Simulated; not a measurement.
# Ca2Y2Sn2, HSE06: a self-consistent calculation at fixed positions

Program: an electronic-structure code (development build), plane waves with its own PAW datasets. The cell is a known structure type with other elements put in, at an estimated volume. It was generated, and needn't be a real material.

## Input

Lengths are in Å, energies in eV and positions fractional. Keys for the starting density, mixing and convergence are left out.

```yaml
crystal:
  lattice:
    - [4.973465, 0.0, 0.0]
    - [-2.486733, 4.307149, 0.0]
    - [0.0, 0.0, 8.149859]
  atoms:
    - { symbol: Ca, position: [0.0, 0.0, 0.247] }
    - { symbol: Ca, position: [0.0, 0.0, 0.747] }
    - { symbol: "Y", position: [0.3333, 0.6667, 0.0518] }
    - { symbol: "Y", position: [0.6666, 0.3333, 0.5518] }
    - { symbol: Sn, position: [0.3333, 0.6667, 0.467] }
    - { symbol: Sn, position: [0.6666, 0.3333, 0.967] }
kpoints:
  mp_grid: { grid: [3, 3, 1], shift: [0, 0, 0] }
magnetization:
  spin_polarized: false
scf:
  occupations: { method: fermi_dirac }
hamiltonian:
  pseudopotentials: { kind: paw }
  xc: hse06
basis:
  ecutwfc: 420
```

## Result

The hybrid ran on the mesh above. Its free energy and density were then corrected to a 4×4×3 mesh, by adding the change that a PBE run showed between the two meshes.

- Free energy: -23396.6520 eV per cell, -3899.4420 eV per atom (its zero depends on the PAW datasets)
- Valence electrons: 70
- k-points at the start of the run: 4
- Spin: not polarised

Electrons near each atom are the smooth valence density's integral over a sphere (radii in Å: Ca 1.40, Y 1.40, Sn 1.40). The spheres may overlap, only waves up to 11 Å⁻¹ are summed, and the values aren't ionic charges.

| Atom | Electrons |
|---|---|
| Ca 1 | 8.41 |
| Ca 2 | 8.41 |
| Y 3 | 8.90 |
| Y 4 | 8.90 |
| Sn 5 | 12.44 |
| Sn 6 | 12.44 |

Long-wave Fourier components of the smooth valence density, as its integral over the cell times exp(-iG·r), in electrons:

| h k l | d, Å | Re | Im |
|---|---|---|---|
| 0 1 0 | 4.307 | -3.56 | 0.00 |
| 1 0 0 | 4.307 | -3.57 | -0.01 |
| 1 -1 0 | 4.307 | -3.57 | -0.01 |
| 0 0 2 | 4.075 | 16.1 | -0.65 |
| 0 1 1 | 3.808 | 7.11 | -5.92 |
| 0 1 -1 | 3.808 | -7.11 | -5.92 |
| 1 0 1 | 3.808 | -7.11 | 5.92 |
| 1 0 -1 | 3.808 | 7.11 | 5.92 |
| 1 -1 1 | 3.808 | 7.11 | -5.92 |
| 1 -1 -1 | 3.808 | -7.11 | -5.92 |
| 0 1 2 | 2.960 | -22.3 | -0.55 |
| 0 1 -2 | 2.960 | -22.3 | 0.55 |
| 1 0 2 | 2.960 | -22.4 | -0.55 |
| 1 0 -2 | 2.960 | -22.4 | 0.54 |

This state isn't known to be the ground state.
